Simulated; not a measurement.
# Ge2CaLi4, a composed functional: a self-consistent calculation at fixed positions

Program: an electronic-structure code (development build), plane waves with its own PAW datasets. The cell is a known structure type with other elements put in, at an estimated volume. It was generated, and needn't be a real material.

## Input

Lengths are in Å, energies in eV and positions fractional. Keys for the starting density, mixing and convergence are left out.

```yaml
crystal:
  lattice:
    - [4.736652, 0.0, 0.0]
    - [-2.368326, 4.102069, 0.0]
    - [-2.368326, 1.367356, 6.484922]
  atoms:
    - { symbol: Ge, position: [0.40695, 0.59305, 0.22085] }
    - { symbol: Ge, position: [0.26645, 0.73355, 0.79935] }
    - { symbol: Ca, position: [0.1244, 0.8756, 0.3732] }
    - { symbol: Li, position: [0.836, 0.164, 0.508] }
    - { symbol: Li, position: [0.7006, 0.2994, 0.1018] }
    - { symbol: Li, position: [0.9967, 0.0033, 0.9901] }
    - { symbol: Li, position: [0.541, 0.459, 0.623] }
kpoints:
  mp_grid: { grid: [3, 3, 2], shift: [0, 0, 0] }
magnetization:
  spin_polarized: false
scf:
  occupations: { method: gaussian, width: 0.0121 }
hamiltonian:
  pseudopotentials: { kind: paw }
  xc:
    exchange: pbe
    correlation: pbe
    exx: { coeff: 0.336, omega: 0.27 }
basis:
  ecutwfc: 420
```

## Result

The hybrid ran on the mesh above. Its free energy and density were then corrected to a 5×5×3 mesh, by adding the change that a PBE run showed between the two meshes.

- Free energy: -11230.4735 eV per cell, -1604.3534 eV per atom (its zero depends on the PAW datasets)
- Valence electrons: 50
- k-points at the start of the run: 8
- Spin: not polarised

Electrons near each atom are the smooth valence density's integral over a sphere (radii in Å: Ge 1.40, Ca 1.40, Li 1.40). The spheres may overlap, only waves up to 11 Å⁻¹ are summed, and the values aren't ionic charges.

| Atom | Electrons |
|---|---|
| Ge 1 | 12.96 |
| Ge 2 | 12.75 |
| Ca 3 | 8.62 |
| Li 4 | 2.60 |
| Li 5 | 2.63 |
| Li 6 | 2.58 |
| Li 7 | 2.72 |

Long-wave Fourier components of the smooth valence density, as its integral over the cell times exp(-iG·r), in electrons:

| h k l | d, Å | Re | Im |
|---|---|---|---|
| 0 0 1 | 6.485 | 0.45 | -5.86 |
| 0 1 0 | 4.014 | -5.16 | 17.7 |
| 1 -1 -1 | 4.014 | -5.17 | 17.7 |
| 1 0 0 | 4.014 | -5.16 | -17.7 |
| 0 1 1 | 3.780 | -5.14 | 5.36 |
| 1 -1 0 | 3.780 | -5.10 | 5.34 |
| 1 0 -1 | 3.780 | -5.14 | -5.36 |
| 0 0 2 | 3.243 | -13.9 | 4.44 |
| 0 1 -1 | 3.136 | -1.17 | -1.97 |
| 1 0 1 | 3.136 | -1.17 | 1.97 |
| 1 -1 -2 | 3.136 | -1.19 | -1.98 |
| 0 1 2 | 2.823 | 0.94 | -6.09 |
| 1 0 -2 | 2.823 | 0.94 | 6.09 |
| 1 -1 1 | 2.823 | 0.94 | -6.06 |

This state isn't known to be the ground state.
